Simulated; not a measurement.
# Eu4Ga3Sn4, r2SCAN: a self-consistent calculation at fixed positions

Program: an electronic-structure code (development build), plane waves with its own PAW datasets. The cell is a crystal's, with a point defect. It was generated, and needn't be a real material.

## Input

Lengths are in Å, energies in eV and positions fractional. Keys for the starting density, mixing and convergence are left out.

```yaml
crystal:
  lattice:
    - [4.512731, -0.027275, 0.010337]
    - [-2.279986, 3.923466, -0.014483]
    - [0.04128, -0.042952, 17.751973]
  atoms:
    - { symbol: Eu, position: [0.011987, 0.003116, 0.00654] }
    - { symbol: Eu, position: [0.040326, 0.024853, 0.493179] }
    - { symbol: Eu, position: [0.032467, 0.00241, 0.250664] }
    - { symbol: Eu, position: [0.008208, 0.987321, 0.751338] }
    - { symbol: Ga, position: [0.697281, 0.353644, 0.162892] }
    - { symbol: Ga, position: [0.279547, 0.603527, 0.66223] }
    - { symbol: Ga, position: [0.653304, 0.309686, 0.33666] }
    - { symbol: Sn, position: [0.346501, 0.66557, 0.120218] }
    - { symbol: Sn, position: [0.664175, 0.331511, 0.625847] }
    - { symbol: Sn, position: [0.332519, 0.640276, 0.381917] }
    - { symbol: Sn, position: [0.664408, 0.357222, 0.879559] }
kpoints:
  mp_grid: { grid: [5, 5, 1], shift: [0.0, 0.0, 0.0] }
magnetization:
  spin_polarized: false
scf:
  occupations: { method: fermi_dirac }
  lower_state_search: standard
hamiltonian:
  pseudopotentials: { kind: paw }
  xc: r2scan
basis:
  ecutwfc: 500
```

## Result

- Free energy: -70622.4436 eV per cell, -6420.2221 eV per atom (its zero depends on the PAW datasets)
- Energy extrapolated to zero smearing: -70622.1535 eV per cell
- Valence electrons: 163
- k-points at the start of the run: 13
- Spin: not polarised

Electrons near each atom are the smooth valence density's integral over a sphere (radii in Å: Eu 1.40, Ga 1.40, Sn 1.40). The spheres may overlap, only waves up to 11 Å⁻¹ are summed, and the values aren't ionic charges.

| Atom | Electrons |
|---|---|
| Eu 1 | 14.63 |
| Eu 2 | 14.66 |
| Eu 3 | 14.81 |
| Eu 4 | 14.67 |
| Ga 5 | 12.10 |
| Ga 6 | 12.16 |
| Ga 7 | 12.10 |
| Sn 8 | 12.40 |
| Sn 9 | 12.39 |
| Sn 10 | 12.39 |
| Sn 11 | 12.16 |

Long-wave Fourier components of the smooth valence density, as its integral over the cell times exp(-iG·r), in electrons:

| h k l | d, Å | Re | Im |
|---|---|---|---|
| 0 0 1 | 17.752 | -6.40 | -11.9 |
| 0 0 2 | 8.876 | -14.6 | -10.6 |
| 0 0 3 | 5.917 | 11.9 | -5.21 |
| 0 0 4 | 4.438 | -11.1 | 10.1 |
| 1 -1 0 | 3.929 | 14.1 | -13.1 |
| 0 1 0 | 3.910 | 5.75 | -13.0 |
| 1 0 0 | 3.888 | 13.9 | 1.47 |
| 1 -1 1 | 3.841 | 4.56 | -1.10 |
| 1 -1 -1 | 3.831 | 1.38 | -9.51 |
| 0 1 -1 | 3.822 | 2.39 | -0.37 |
| 0 1 1 | 3.814 | 3.73 | 0.59 |
| 1 0 1 | 3.799 | 1.17 | 14.1 |
| 1 0 -1 | 3.797 | 2.95 | 3.06 |
| 1 -1 2 | 3.601 | 14.9 | 12.7 |

This state isn't known to be the ground state.
